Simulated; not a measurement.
# Li8F7N, PBE: a self-consistent calculation at fixed positions

Program: an electronic-structure code (development build), plane waves with its own PAW datasets. The cell is a crystal's, with a point defect. It was generated, and needn't be a real material.

## Input

Lengths are in Å, energies in eV and positions fractional. Keys for the starting density, mixing and convergence are left out.

```yaml
crystal:
  lattice:
    - [0.0, 4.01092258, 4.01092258]
    - [4.01092258, 0.0, 4.01092258]
    - [4.01092258, 4.01092258, 0.0]
  atoms:
    - { symbol: Li, position: [0.0, 0.0, 0.0] }
    - { symbol: Li, position: [0.014056544, 0.014056544, 0.485943456] }
    - { symbol: Li, position: [0.014056544, 0.485943456, 0.014056544] }
    - { symbol: Li, position: [0.014056544, 0.485943456, 0.485943456] }
    - { symbol: Li, position: [0.485943456, 0.014056544, 0.014056544] }
    - { symbol: Li, position: [0.485943456, 0.014056544, 0.485943456] }
    - { symbol: Li, position: [0.485943456, 0.485943456, 0.014056544] }
    - { symbol: Li, position: [0.5, 0.5, 0.5] }
    - { symbol: F, position: [0.25, 0.25, 0.25] }
    - { symbol: F, position: [0.25, 0.25, 0.75] }
    - { symbol: F, position: [0.25, 0.75, 0.25] }
    - { symbol: F, position: [0.25, 0.75, 0.75] }
    - { symbol: F, position: [0.75, 0.25, 0.25] }
    - { symbol: F, position: [0.75, 0.25, 0.75] }
    - { symbol: F, position: [0.75, 0.75, 0.25] }
    - { symbol: "N", position: [0.75, 0.75, 0.75], spin: 2.0 }
kpoints:
  mp_grid: { grid: [4, 4, 4], shift: [0.0, 0.0, 0.0] }
magnetization:
  spin_polarized: true
scf:
  occupations: { method: fermi_dirac, width: 0.0247 }
hamiltonian:
  pseudopotentials: { kind: paw }
  xc: pbe
basis:
  ecutwfc: 420
```

## Result

- Free energy: -7698.4645 eV per cell, -481.1540 eV per atom (its zero depends on the PAW datasets)
- Energy extrapolated to zero smearing: -7698.4640 eV per cell
- Valence electrons: 78
- k-points at the start of the run: 36 (the crystal's symmetry wasn't imposed)
- Spin: collinear
- Total spin moment of the cell: about 2.0 μB

Electrons near each atom are the smooth valence density's integral over a sphere (radii in Å: Li 1.40, F 0.96, N 1.02). The spheres may overlap, only waves up to 11 Å⁻¹ are summed, and the values aren't ionic charges. The spin moments are the program's own, from other spheres that don't overlap.

| Atom | Electrons | Spin moment, μB |
|---|---|---|
| Li 1 | 3.68 | 0.00 |
| Li 2 | 3.79 | 0.01 |
| Li 3 | 3.86 | 0.00 |
| Li 4 | 3.79 | 0.01 |
| Li 5 | 3.79 | 0.01 |
| Li 6 | 3.86 | 0.00 |
| Li 7 | 3.79 | 0.01 |
| Li 8 | 3.68 | 0.00 |
| F 9 | 6.80 | 0.00 |
| F 10 | 6.76 | 0.02 |
| F 11 | 6.76 | 0.03 |
| F 12 | 6.76 | 0.02 |
| F 13 | 6.76 | 0.02 |
| F 14 | 6.76 | 0.03 |
| F 15 | 6.76 | 0.02 |
| N 16 | 4.48 | 1.38 |

Long-wave Fourier components of the smooth valence density, as its integral over the cell times exp(-iG·r), in electrons:

| h k l | d, Å | Re | Im |
|---|---|---|---|
| 0 0 1 | 4.631 | 0.00 | -3.21 |
| 0 1 0 | 4.631 | 0.00 | -3.21 |
| 1 0 0 | 4.631 | 0.00 | -3.21 |
| 1 1 1 | 4.631 | 0.00 | 3.22 |
| 0 1 1 | 4.011 | 1.98 | 0.00 |
| 1 0 1 | 4.011 | 2.22 | 0.00 |
| 1 1 0 | 4.011 | 1.98 | 0.00 |
| 0 1 -1 | 2.836 | -2.10 | 0.00 |
| 1 0 -1 | 2.836 | -1.93 | 0.00 |
| 1 1 2 | 2.836 | -2.10 | 0.00 |
| 1 2 1 | 2.836 | -1.93 | 0.00 |
| 1 -1 0 | 2.836 | -2.10 | 0.00 |
| 2 1 1 | 2.836 | -2.10 | 0.00 |
| 0 1 2 | 2.419 | 0.00 | 1.76 |

This state isn't known to be the ground state.
